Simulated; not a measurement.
# O8Ag6As2, RPBE: a self-consistent calculation at fixed positions

Program: an electronic-structure code (development build), plane waves with its own PAW datasets. The cell matches entry 1510036 of the Crystallography Open Database, at 0.974 times its volume per atom.

## Input

Lengths are in Å, energies in eV and positions fractional. Keys for the starting density, mixing and convergence are left out.

```yaml
crystal:
  lattice:
    - [6.062504, 0.0, 0.0]
    - [0.0, 6.062504, 0.0]
    - [0.0, 0.0, 6.062504]
  atoms:
    - { symbol: O, position: [0.35, 0.35, 0.35] }
    - { symbol: O, position: [0.85, 0.15, 0.15] }
    - { symbol: O, position: [0.65, 0.65, 0.35] }
    - { symbol: O, position: [0.15, 0.85, 0.15] }
    - { symbol: O, position: [0.35, 0.65, 0.65] }
    - { symbol: O, position: [0.85, 0.85, 0.85] }
    - { symbol: O, position: [0.65, 0.35, 0.65] }
    - { symbol: O, position: [0.15, 0.15, 0.85] }
    - { symbol: Ag, position: [0.5, 0.25, 0.0] }
    - { symbol: Ag, position: [0.75, 0.0, 0.5] }
    - { symbol: Ag, position: [0.5, 0.75, 0.0] }
    - { symbol: Ag, position: [0.25, 0.0, 0.5] }
    - { symbol: Ag, position: [0.0, 0.5, 0.25] }
    - { symbol: Ag, position: [0.0, 0.5, 0.75] }
    - { symbol: As, position: [0.0, 0.0, 0.0] }
    - { symbol: As, position: [0.5, 0.5, 0.5] }
kpoints:
  mp_grid: { grid: [3, 3, 3], shift: [0.5, 0.5, 0.5] }
magnetization:
  spin_polarized: false
scf:
  occupations: { method: gaussian, width: 0.0135 }
  lower_state_search: "off"
hamiltonian:
  pseudopotentials: { kind: paw }
  xc: rpbe
basis:
  ecutwfc: 420
```

## Result

- Free energy: -59854.9481 eV per cell, -3740.9343 eV per atom (its zero depends on the PAW datasets)
- Energy extrapolated to zero smearing: -59854.9481 eV per cell
- Valence electrons: 192
- k-points at the start of the run: 4
- Spin: not polarised

Electrons near each atom are the smooth valence density's integral over a sphere (radii in Å: O 0.95, Ag 1.40, As 1.40). The spheres may overlap, only waves up to 11 Å⁻¹ are summed, and the values aren't ionic charges.

| Atom | Electrons |
|---|---|
| O 1 | 5.92 |
| O 2 | 5.92 |
| O 3 | 5.92 |
| O 4 | 5.92 |
| O 5 | 5.92 |
| O 6 | 5.92 |
| O 7 | 5.92 |
| O 8 | 5.92 |
| Ag 9 | 17.90 |
| Ag 10 | 17.90 |
| Ag 11 | 17.90 |
| Ag 12 | 17.90 |
| Ag 13 | 17.90 |
| Ag 14 | 17.90 |
| As 15 | 18.84 |
| As 16 | 18.84 |

Long-wave Fourier components of the smooth valence density, as its integral over the cell times exp(-iG·r), in electrons:

| h k l | d, Å | Re | Im |
|---|---|---|---|
| 0 1 1 | 4.287 | 7.38 | 0.00 |
| 0 1 -1 | 4.287 | 7.38 | 0.00 |
| 1 0 1 | 4.287 | 7.38 | 0.00 |
| 1 0 -1 | 4.287 | 7.38 | 0.00 |
| 1 1 0 | 4.287 | 7.38 | 0.00 |
| 1 -1 0 | 4.287 | 7.38 | 0.00 |
| 0 0 2 | 3.031 | 34.2 | 0.00 |
| 0 2 0 | 3.031 | 34.2 | 0.00 |
| 2 0 0 | 3.031 | 34.2 | 0.00 |
| 0 1 2 | 2.711 | 47.0 | 0.00 |
| 0 1 -2 | 2.711 | 47.0 | 0.00 |
| 0 2 1 | 2.711 | -47.0 | 0.00 |
| 0 2 -1 | 2.711 | -47.0 | 0.00 |
| 1 0 2 | 2.711 | -47.0 | 0.00 |

This state isn't known to be the ground state.
